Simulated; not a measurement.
# BaNbO3, PBE: a self-consistent calculation at fixed positions

Program: an electronic-structure code (development build), plane waves with its own PAW datasets. The cell is a known structure type with other elements put in, then strained and with its atoms displaced. It was generated, and needn't be a real material.

## Input

Lengths are in Å, energies in eV and positions fractional. Keys for the starting density, mixing and convergence are left out.

```yaml
crystal:
  lattice:
    - [3.965175, -0.032867, -0.043372]
    - [-0.032867, 4.114709, -0.006531]
    - [-0.043372, -0.006531, 4.179649]
  atoms:
    - { symbol: Ba, position: [0.920477, 0.071463, 0.986344] }
    - { symbol: Nb, position: [0.48911, 0.513648, 0.455499] }
    - { symbol: O, position: [0.542514, 0.446311, 0.004639] }
    - { symbol: O, position: [0.008738, 0.454722, 0.52256] }
    - { symbol: O, position: [0.462132, 0.032384, 0.569476] }
kpoints:
  mp_grid: { grid: [5, 5, 4], shift: [0.0, 0.0, 0.5] }
magnetization:
  spin_polarized: false
scf:
  occupations: { method: fermi_dirac, width: 0.1254 }
  lower_state_search: "off"
hamiltonian:
  pseudopotentials: { kind: paw }
  xc: pbe
basis:
  ecutwfc: 420
```

## Result

- Free energy: -12208.5495 eV per cell, -2441.7099 eV per atom (its zero depends on the PAW datasets)
- Energy extrapolated to zero smearing: -12208.4828 eV per cell
- Valence electrons: 41
- k-points at the start of the run: 50
- Spin: not polarised

Electrons near each atom are the smooth valence density's integral over a sphere (radii in Å: Ba 1.40, Nb 1.40, O 0.95). The spheres may overlap, only waves up to 11 Å⁻¹ are summed, and the values aren't ionic charges.

| Atom | Electrons |
|---|---|
| Ba 1 | 7.63 |
| Nb 2 | 11.90 |
| O 3 | 5.81 |
| O 4 | 5.77 |
| O 5 | 5.71 |

Long-wave Fourier components of the smooth valence density, as the integral over the cell of the density times exp(-iG·r), in electrons:

| h k l | d, Å | Re | Im |
|---|---|---|---|
| 0 0 1 | 4.179 | -7.74 | 0.84 |
| 0 1 0 | 4.114 | -8.60 | -5.90 |
| 1 0 0 | 3.964 | -8.74 | 1.79 |
| 0 1 -1 | 2.937 | 4.62 | -4.85 |
| 0 1 1 | 2.927 | 6.05 | 2.07 |
| 1 0 -1 | 2.907 | 4.10 | 3.36 |
| 1 -1 0 | 2.878 | 3.72 | 0.64 |
| 1 0 1 | 2.846 | 4.38 | 5.16 |
| 1 1 0 | 2.832 | 5.14 | -0.78 |
| 1 -1 -1 | 2.385 | 5.57 | 2.27 |
| 1 1 -1 | 2.364 | 7.65 | 4.83 |
| 1 -1 1 | 2.356 | 6.51 | -4.39 |
| 1 1 1 | 2.325 | 7.81 | -2.02 |
| 0 0 2 | 2.090 | 13.1 | -1.21 |

This state isn't known to be the ground state.
